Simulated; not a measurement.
# Cl2Mo4, r2SCANh: a self-consistent calculation at fixed positions

Program: an electronic-structure code (development build), plane waves with its own PAW datasets. The cell is a known structure type with other elements put in, at an estimated volume. It was generated, and needn't be a real material.

## Input

Lengths are in Å, energies in eV and positions fractional. Keys for the starting density, mixing and convergence are left out.

```yaml
crystal:
  lattice:
    - [0.0, 4.039702, 4.039702]
    - [4.039702, 0.0, 4.039702]
    - [4.039702, 4.039702, 0.0]
  atoms:
    - { symbol: Cl, position: [0.0, 0.0, 0.0] }
    - { symbol: Cl, position: [0.25, 0.25, 0.25] }
    - { symbol: Mo, position: [0.625, 0.625, 0.625] }
    - { symbol: Mo, position: [0.125, 0.625, 0.625] }
    - { symbol: Mo, position: [0.625, 0.625, 0.125] }
    - { symbol: Mo, position: [0.625, 0.125, 0.625] }
kpoints:
  mp_grid: { grid: [2, 2, 2], shift: [0, 0, 0] }
magnetization:
  spin_polarized: false
scf:
  occupations: { method: methfessel_paxton, width: 0.1945 }
hamiltonian:
  pseudopotentials: { kind: paw }
  xc: r2scanh
total_charge: -1
basis:
  ecutwfc: 500
```

## Result

The hybrid ran on the mesh above. Its free energy and density were then corrected to a 4×4×4 mesh, by adding the change that an r2SCAN run showed between the two meshes.

- Free energy: -22014.1984 eV per cell, -3669.0331 eV per atom (its zero depends on the PAW datasets)
- Valence electrons: 71
- k-points at the start of the run: 3
- Spin: not polarised

Electrons near each atom are the smooth valence density's integral over a sphere (radii in Å: Cl 1.28, Mo 1.40). The spheres may overlap, only waves up to 11 Å⁻¹ are summed, and the values aren't ionic charges.

| Atom | Electrons |
|---|---|
| Cl 1 | 6.15 |
| Cl 2 | 6.15 |
| Mo 3 | 12.49 |
| Mo 4 | 12.49 |
| Mo 5 | 12.49 |
| Mo 6 | 12.49 |

Long-wave Fourier components of the smooth valence density, as its integral over the cell times exp(-iG·r), in electrons:

| h k l | d, Å | Re | Im |
|---|---|---|---|
| 0 0 1 | 4.665 | -9.90 | 9.90 |
| 0 1 0 | 4.665 | -9.90 | 9.90 |
| 1 0 0 | 4.665 | -9.90 | 9.90 |
| 1 1 1 | 4.665 | -9.90 | -9.90 |
| 1 2 1 | 2.857 | 6.86 | 0.00 |
| 2 1 1 | 2.857 | 6.86 | 0.00 |
| 0 1 -1 | 2.857 | 6.86 | 0.00 |
| 1 0 -1 | 2.857 | 6.86 | 0.00 |
| 1 1 2 | 2.857 | 6.86 | 0.00 |
| 1 -1 0 | 2.857 | 6.86 | 0.00 |
| 0 1 2 | 2.436 | 10.7 | 10.7 |
| 0 2 1 | 2.436 | 10.7 | 10.7 |
| 1 0 2 | 2.436 | 10.7 | 10.7 |
| 1 1 -1 | 2.436 | 10.7 | -10.7 |

This state isn't known to be the ground state.
